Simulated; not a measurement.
# Ba2CaMoCl6, a composed functional: a self-consistent calculation at fixed positions

Program: an electronic-structure code (development build), plane waves with its own PAW datasets. The cell is a known structure type with other elements put in, at an estimated volume. It was generated, and needn't be a real material.

## Input

Lengths are in Å, energies in eV and positions fractional. Keys for the starting density, mixing and convergence are left out.

```yaml
crystal:
  lattice:
    - [0.0, 4.926259, 4.926259]
    - [4.926259, 0.0, 4.926259]
    - [4.926259, 4.926259, 0.0]
  atoms:
    - { symbol: Ba, position: [0.25, 0.25, 0.25] }
    - { symbol: Ba, position: [0.75, 0.75, 0.75] }
    - { symbol: Ca, position: [0.0, 0.0, 0.0] }
    - { symbol: Mo, position: [0.5, 0.5, 0.5] }
    - { symbol: Cl, position: [0.72814, 0.27186, 0.27186] }
    - { symbol: Cl, position: [0.27186, 0.72814, 0.27186] }
    - { symbol: Cl, position: [0.27186, 0.72814, 0.72814] }
    - { symbol: Cl, position: [0.72814, 0.27186, 0.72814] }
    - { symbol: Cl, position: [0.27186, 0.27186, 0.72814] }
    - { symbol: Cl, position: [0.72814, 0.72814, 0.27186] }
kpoints:
  mp_grid: { grid: [3, 3, 3], shift: [0.0, 0.0, 0.0] }
magnetization:
  spin_polarized: false
scf:
  occupations: { method: gaussian, width: 0.0569 }
  lower_state_search: "off"
hamiltonian:
  pseudopotentials: { kind: paw }
  xc: { exchange: r2scan, correlation: pbesol }
basis:
  ecutwfc: 500
```

## Result

- Free energy: -25285.4862 eV per cell, -2528.5486 eV per atom (its zero depends on the PAW datasets)
- Energy extrapolated to zero smearing: -25285.4806 eV per cell
- Valence electrons: 86
- k-points at the start of the run: 4
- Spin: not polarised

Electrons near each atom are the smooth valence density's integral over a sphere (radii in Å: Ba 1.40, Ca 1.40, Mo 1.40, Cl 1.28). The spheres may overlap, only waves up to 11 Å⁻¹ are summed, and the values aren't ionic charges.

| Atom | Electrons |
|---|---|
| Ba 1 | 7.30 |
| Ba 2 | 7.30 |
| Ca 3 | 8.54 |
| Mo 4 | 13.70 |
| Cl 5 | 6.46 |
| Cl 6 | 6.46 |
| Cl 7 | 6.46 |
| Cl 8 | 6.46 |
| Cl 9 | 6.46 |
| Cl 10 | 6.46 |

Long-wave Fourier components of the smooth valence density, as its integral over the cell times exp(-iG·r), in electrons:

| h k l | d, Å | Re | Im |
|---|---|---|---|
| 0 0 1 | 5.688 | -8.42 | 0.00 |
| 0 1 0 | 5.688 | -8.42 | 0.00 |
| 1 0 0 | 5.688 | -8.42 | 0.00 |
| 1 1 1 | 5.688 | -8.42 | 0.00 |
| 0 1 1 | 4.926 | 17.7 | 0.00 |
| 1 0 1 | 4.926 | 17.7 | 0.00 |
| 1 1 0 | 4.926 | 17.7 | 0.00 |
| 0 1 -1 | 3.483 | 16.0 | 0.00 |
| 1 0 -1 | 3.483 | 16.0 | 0.00 |
| 1 1 2 | 3.483 | 16.0 | 0.00 |
| 1 2 1 | 3.483 | 16.0 | 0.00 |
| 1 -1 0 | 3.483 | 16.0 | 0.00 |
| 2 1 1 | 3.483 | 16.0 | 0.00 |
| 0 1 2 | 2.971 | -1.41 | 0.00 |

This state isn't known to be the ground state.
